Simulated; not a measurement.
# S2Si2Cr2, r2SCAN +U with spin-orbit coupling: a self-consistent calculation at fixed positions

Program: an electronic-structure code (development build), plane waves with its own PAW datasets. The cell is a known structure type with other elements put in, at an estimated volume. It was generated, and needn't be a real material.

## Input

Lengths are in Å, energies in eV and positions fractional. Keys for the starting density, mixing and convergence are left out.

```yaml
crystal:
  lattice:
    - [3.470859, 0.0, 0.0]
    - [0.0, 3.470859, 0.0]
    - [0.0, 0.0, 7.888762]
  atoms:
    - { symbol: S, position: [0.0, 0.5, 0.622] }
    - { symbol: S, position: [0.5, 0.0, 0.378] }
    - { symbol: Si, position: [0.0, 0.0, 0.0] }
    - { symbol: Si, position: [0.5, 0.5, 0.0] }
    - { symbol: Cr, position: [0.0, 0.5, 0.2725], spin: 3, spin_axis: [0.0, 0.0, 1.0] }
    - { symbol: Cr, position: [0.5, 0.0, 0.7275], spin: 3, spin_axis: [0.0, 0.0, 1.0] }
kpoints:
  mp_grid: { grid: [5, 5, 3], shift: [0.5, 0.5, 0.0] }
magnetization:
  noncollinear: true
  spin_orbit: true
scf:
  occupations: { method: fermi_dirac, width: 0.0414 }
hamiltonian:
  pseudopotentials: { kind: paw_fr }
  xc: r2scan
  hubbard:
    projectors: all-electron-ortho-atomic
    sites: [{ species: Cr, l: d, u: 3.39, j: 0.65 }]
total_charge: -1
basis:
  ecutwfc: 500
```

## Result

- Free energy: -9839.5249 eV per cell, -1639.9208 eV per atom (its zero depends on the PAW datasets)
- Energy extrapolated to zero smearing: -9839.5171 eV per cell
- Valence electrons: 49
- k-points at the start of the run: 12
- Spin: spinor wavefunctions
- Total spin moment of the cell: about (0.0, 0.0, 6.6) μB

Electrons near each atom are the smooth valence density's integral over a sphere (radii in Å: S 1.32, Si 1.40, Cr 1.40). The spheres may overlap, only waves up to 11 Å⁻¹ are summed, and the values aren't ionic charges. The spin moments are the program's own, under a smooth weight round each atom that overlaps its neighbours', so an atom can show some of a neighbour's spin and they needn't add up to the total.

| Atom | Electrons | Spin moment (x, y, z), μB |
|---|---|---|
| S 1 | 5.45 | 0.00, 0.00, -0.21 |
| S 2 | 5.45 | 0.00, 0.00, -0.21 |
| Si 3 | 3.69 | 0.00, 0.00, -0.13 |
| Si 4 | 3.69 | 0.00, 0.00, -0.13 |
| Cr 5 | 13.22 | 0.00, 0.00, 3.38 |
| Cr 6 | 13.22 | 0.00, 0.00, 3.38 |

Eigenvalues of the Hubbard occupation matrices (spin and orbital together):

- Cr 5 3d: 0.05 0.09 0.11 0.11 0.13 0.69 0.92 0.92 0.92 0.98
- Cr 6 3d: 0.05 0.09 0.11 0.11 0.13 0.69 0.92 0.92 0.92 0.98

Long-wave Fourier components of the smooth valence density, as its integral over the cell times exp(-iG·r), in electrons:

| h k l | d, Å | Re | Im |
|---|---|---|---|
| 0 0 1 | 7.889 | -4.69 | 0.00 |
| 0 0 2 | 3.944 | -16.7 | 0.00 |
| 0 1 1 | 3.177 | 0.00 | 15.3 |
| 0 1 -1 | 3.177 | 0.00 | -15.3 |
| 1 0 1 | 3.177 | 0.00 | -15.3 |
| 1 0 -1 | 3.177 | 0.00 | 15.3 |
| 0 0 3 | 2.630 | 11.1 | 0.00 |
| 0 1 2 | 2.606 | 0.00 | -0.69 |
| 0 1 -2 | 2.606 | 0.00 | 0.69 |
| 1 0 2 | 2.606 | 0.00 | 0.69 |
| 1 0 -2 | 2.606 | 0.00 | -0.69 |
| 1 1 0 | 2.454 | -18.8 | 0.00 |
| 1 -1 0 | 2.454 | -18.8 | 0.00 |
| 1 1 1 | 2.344 | 5.06 | 0.00 |

This state isn't known to be the ground state.
